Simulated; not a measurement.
# TeSc, a composed functional: a self-consistent calculation at fixed positions

Program: an electronic-structure code (development build), plane waves with its own PAW datasets. The cell is a known structure type with other elements put in, at an estimated volume, with no exact symmetry. It was generated, and needn't be a real material.

## Input

Lengths are in Å, energies in eV and positions fractional. Keys for the starting density, mixing and convergence are left out.

```yaml
crystal:
  lattice:
    - [-0.03474057, 2.81360818, 2.83575065]
    - [2.86524908, 0.02294423, 2.77806585]
    - [2.8660357, 2.75671, 0.0221576]
  atoms:
    - { symbol: Te, position: [0.467368, 0.509966, 0.534279] }
    - { symbol: Sc, position: [0.979377, 0.110624, 0.972054] }
kpoints:
  mp_grid: { grid: [5, 6, 6], shift: [0.0, 0.5, 0.5] }
magnetization:
  spin_polarized: false
scf:
  occupations: { method: fermi_dirac }
  lower_state_search: "off"
hamiltonian:
  pseudopotentials: { kind: paw }
  xc: { exchange: slater, correlation: lda }
basis:
  ecutwfc: 420
```

## Result

- Free energy: -8918.0443 eV per cell, -4459.0221 eV per atom (its zero depends on the PAW datasets)
- Energy extrapolated to zero smearing: -8918.0213 eV per cell
- Valence electrons: 27
- k-points at the start of the run: 90
- Spin: not polarised

Electrons near each atom are the smooth valence density's integral over a sphere (radii in Å: Te 1.40, Sc 1.40). The spheres may overlap, only waves up to 11 Å⁻¹ are summed, and the values aren't ionic charges.

| Atom | Electrons |
|---|---|
| Te 1 | 14.47 |
| Sc 2 | 9.85 |

Long-wave Fourier components of the smooth valence density, as its integral over the cell times exp(-iG·r), in electrons:

| h k l | d, Å | Re | Im |
|---|---|---|---|
| 1 0 0 | 3.310 | -3.21 | -1.20 |
| 1 1 1 | 3.257 | -3.81 | -1.88 |
| 0 0 1 | 3.220 | -3.15 | 3.35 |
| 0 1 0 | 3.220 | -4.84 | -3.74 |
| 0 1 1 | 2.883 | 14.1 | -5.56 |
| 1 1 0 | 2.795 | 13.7 | -1.97 |
| 1 0 1 | 2.773 | 14.4 | 1.70 |
| 1 0 -1 | 2.019 | 9.65 | 2.29 |
| 1 -1 0 | 2.010 | 8.63 | 4.63 |
| 2 1 1 | 1.997 | 9.81 | -0.25 |
| 1 2 1 | 1.994 | 7.82 | -4.41 |
| 1 1 2 | 1.987 | 9.66 | -2.56 |
| 0 1 -1 | 1.941 | 8.19 | -2.11 |
| 1 -1 -1 | 1.744 | -1.65 | -0.28 |

This state isn't known to be the ground state.
